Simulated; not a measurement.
# Gd2Pd2KO6, r2SCAN: a self-consistent calculation at fixed positions

Program: an electronic-structure code (development build), plane waves with its own PAW datasets. The cell is a crystal's, with a point defect. It was generated, and needn't be a real material.

## Input

Lengths are in Å, energies in eV and positions fractional. Keys for the starting density, mixing and convergence are left out.

```yaml
crystal:
  lattice:
    - [-0.018741, 3.998056, 0.049722]
    - [6.610693, -2.030237, 0.006229]
    - [1.81554, -0.098915, -7.105425]
  atoms:
    - { symbol: Gd, position: [0.60063, 0.339716, 0.911918] }
    - { symbol: Gd, position: [0.397988, 0.701761, 0.097518] }
    - { symbol: Pd, position: [0.003329, 0.02639, 0.22057] }
    - { symbol: Pd, position: [0.969891, 0.978468, 0.818671] }
    - { symbol: K, position: [0.635792, 0.313186, 0.429353] }
    - { symbol: O, position: [0.805769, 0.677493, 0.880236] }
    - { symbol: O, position: [0.147986, 0.358044, 0.141894] }
    - { symbol: O, position: [0.513265, 0.022101, 0.830441] }
    - { symbol: O, position: [0.450874, 0.028087, 0.165774] }
    - { symbol: O, position: [0.187932, 0.303479, 0.720326] }
    - { symbol: O, position: [0.845559, 0.707987, 0.275282] }
kpoints:
  mp_grid: { grid: [5, 3, 3], shift: [0.0, 0.5, 0.5] }
magnetization:
  spin_polarized: false
scf:
  occupations: { method: fermi_dirac, width: 0.1265 }
  lower_state_search: standard
hamiltonian:
  pseudopotentials: { kind: paw }
  xc: r2scan
total_charge: 1
basis:
  ecutwfc: 500
```

## Result

- Free energy: -37614.0650 eV per cell, -3419.4605 eV per atom (its zero depends on the PAW datasets)
- Energy extrapolated to zero smearing: -37613.6952 eV per cell
- Valence electrons: 116
- k-points at the start of the run: 23
- Spin: not polarised

Electrons near each atom are the smooth valence density's integral over a sphere (radii in Å: Gd 1.40, Pd 1.40, K 1.40, O 0.95). The spheres may overlap, only waves up to 11 Å⁻¹ are summed, and the values aren't ionic charges.

| Atom | Electrons |
|---|---|
| Gd 1 | 15.80 |
| Gd 2 | 15.80 |
| Pd 3 | 17.49 |
| Pd 4 | 17.52 |
| K 5 | 7.84 |
| O 6 | 5.67 |
| O 7 | 5.61 |
| O 8 | 5.64 |
| O 9 | 5.70 |
| O 10 | 5.57 |
| O 11 | 5.59 |

Long-wave Fourier components of the smooth valence density, as its integral over the cell times exp(-iG·r), in electrons:

| h k l | d, Å | Re | Im |
|---|---|---|---|
| 0 0 1 | 7.112 | 40.7 | -5.88 |
| 0 1 0 | 6.404 | 17.7 | -6.78 |
| 0 1 1 | 5.464 | 14.3 | 6.76 |
| 0 1 -1 | 4.271 | -6.43 | 7.30 |
| 1 -1 0 | 3.819 | 21.5 | -5.31 |
| 1 0 0 | 3.812 | 2.42 | 5.77 |
| 0 0 2 | 3.556 | -22.2 | 8.64 |
| 1 -1 -1 | 3.508 | -5.29 | 0.17 |
| 0 1 2 | 3.489 | -16.9 | 0.60 |
| 1 0 1 | 3.430 | -14.5 | -3.60 |
| 1 0 -1 | 3.294 | 0.43 | -0.68 |
| 1 -1 1 | 3.237 | 11.9 | 6.46 |
| 0 2 1 | 3.228 | -11.3 | 2.06 |
| 0 2 0 | 3.202 | 2.68 | 5.31 |

This state isn't known to be the ground state.
